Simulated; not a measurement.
# CH4, BLYP: a self-consistent calculation at fixed positions

Program: an electronic-structure code (development build), plane waves with its own PAW datasets. The system is an isolated atom, molecule or cluster in a periodic box.

## Input

Lengths are in Å, energies in eV and positions fractional. Keys for the starting density, mixing and convergence are left out.

```yaml
crystal:
  lattice:
    - [9.235313, 0.0, 0.0]
    - [0.0, 9.153161, 0.0]
    - [0.0, 0.0, 9.269238]
  atoms:
    - { symbol: C, position: [0.513941711, 0.493387301, 0.487021028] }
    - { symbol: H, position: [0.458640698, 0.436873879, 0.581031675] }
    - { symbol: H, position: [0.420507351, 0.542155145, 0.435763631] }
    - { symbol: H, position: [0.579492649, 0.57571847, 0.51254504] }
    - { symbol: H, position: [0.557863246, 0.42428153, 0.418968325] }
kpoints:
  mp_grid: { grid: [1, 1, 1], shift: [0.0, 0.0, 0.0] }
magnetization:
  spin_polarized: false
scf:
  occupations: { method: gaussian, width: 0.015 }
  lower_state_search: "off"
hamiltonian:
  pseudopotentials: { kind: paw }
  xc: blyp
basis:
  ecutwfc: 420
```

## Result

- Free energy: -316.2077 eV per cell, -63.2415 eV per atom (its zero depends on the PAW datasets)
- Energy extrapolated to zero smearing: -316.2077 eV per cell
- Valence electrons: 8
- k-points at the start of the run: 1
- Spin: not polarised

Electrons near each atom are the smooth valence density's integral over a sphere (radii in Å: C 1.06, H 0.66). The spheres may overlap, only waves up to 11 Å⁻¹ are summed, and the values aren't ionic charges.

| Atom | Electrons |
|---|---|
| C 1 | 4.78 |
| H 2 | 0.82 |
| H 3 | 0.89 |
| H 4 | 1.00 |
| H 5 | 1.02 |

Long-wave Fourier components of the smooth valence density, as its integral over the cell times exp(-iG·r), in electrons:

| h k l | d, Å | Re | Im |
|---|---|---|---|
| 0 0 1 | 9.269 | -7.27 | -0.60 |
| 1 0 0 | 9.235 | -7.27 | 0.43 |
| 0 1 0 | 9.153 | -7.28 | -0.28 |
| 1 0 1 | 6.542 | 6.70 | 0.10 |
| 1 0 -1 | 6.542 | 6.55 | -0.95 |
| 0 1 1 | 6.513 | 6.66 | 0.75 |
| 0 1 -1 | 6.513 | 6.62 | -0.36 |
| 1 1 0 | 6.501 | 6.63 | -0.06 |
| 1 -1 0 | 6.501 | 6.64 | -0.66 |
| 1 1 1 | 5.322 | -6.11 | -0.49 |
| 1 1 -1 | 5.322 | -5.96 | 0.78 |
| 1 -1 1 | 5.322 | -6.11 | 0.25 |
| 1 -1 -1 | 5.322 | -6.03 | 0.92 |
| 0 0 2 | 4.635 | 5.48 | 0.99 |

This state isn't known to be the ground state.
